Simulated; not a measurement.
# H2, PBE: a self-consistent calculation at fixed positions

Program: an electronic-structure code (development build), plane waves with its own PAW datasets. The system is an isolated atom, molecule or cluster in a periodic box.

## Input

Lengths are in Å, energies in eV and positions fractional. Keys for the starting density, mixing and convergence are left out.

```yaml
crystal:
  lattice:
    - [8.692088, 0.0, 0.0]
    - [0.0, 10.866478, 0.0]
    - [0.0, 0.0, 9.415784]
  atoms:
    - { symbol: H, position: [0.900751, 0.935909, 0.89921] }
    - { symbol: H, position: [0.905508, 0.96371, 0.844211] }
kpoints:
  mp_grid: { grid: [1, 1, 1], shift: [0.0, 0.0, 0.0] }
magnetization:
  spin_polarized: false
scf:
  occupations: { method: cold, width: 0.0558 }
  lower_state_search: "off"
hamiltonian:
  pseudopotentials: { kind: paw }
  xc: pbe
basis:
  ecutwfc: 420
```

## Result

- Free energy: -31.2021 eV per cell, -15.6011 eV per atom (its zero depends on the PAW datasets)
- Energy extrapolated to zero smearing: -31.2021 eV per cell
- Valence electrons: 2
- k-points at the start of the run: 1
- Spin: not polarised

Electrons near each atom are the smooth valence density's integral over a sphere (radii in Å: H 0.66). The spheres may overlap, only waves up to 11 Å⁻¹ are summed, and the values aren't ionic charges.

| Atom | Electrons |
|---|---|
| H 1 | 0.94 |
| H 2 | 0.94 |

Long-wave Fourier components of the smooth valence density, as its integral over the cell times exp(-iG·r), in electrons:

| h k l | d, Å | Re | Im |
|---|---|---|---|
| 0 1 0 | 10.867 | 1.84 | 0.60 |
| 0 0 1 | 9.416 | 1.31 | 1.37 |
| 1 0 0 | 8.692 | 1.56 | 1.09 |
| 0 1 1 | 7.116 | 0.80 | 1.67 |
| 0 1 -1 | 7.116 | 1.61 | -0.86 |
| 1 1 0 | 6.788 | 1.11 | 1.47 |
| 1 -1 0 | 6.788 | 1.76 | 0.53 |
| 1 0 1 | 6.387 | 0.28 | 1.79 |
| 1 0 -1 | 6.387 | 1.77 | -0.35 |
| 1 1 1 | 5.506 | -0.28 | 1.74 |
| 1 1 -1 | 5.506 | 1.72 | 0.20 |
| 1 -1 1 | 5.506 | 0.79 | 1.55 |
| 1 -1 -1 | 5.506 | 1.54 | -0.86 |
| 0 2 0 | 5.433 | 1.41 | 1.03 |

This state isn't known to be the ground state.
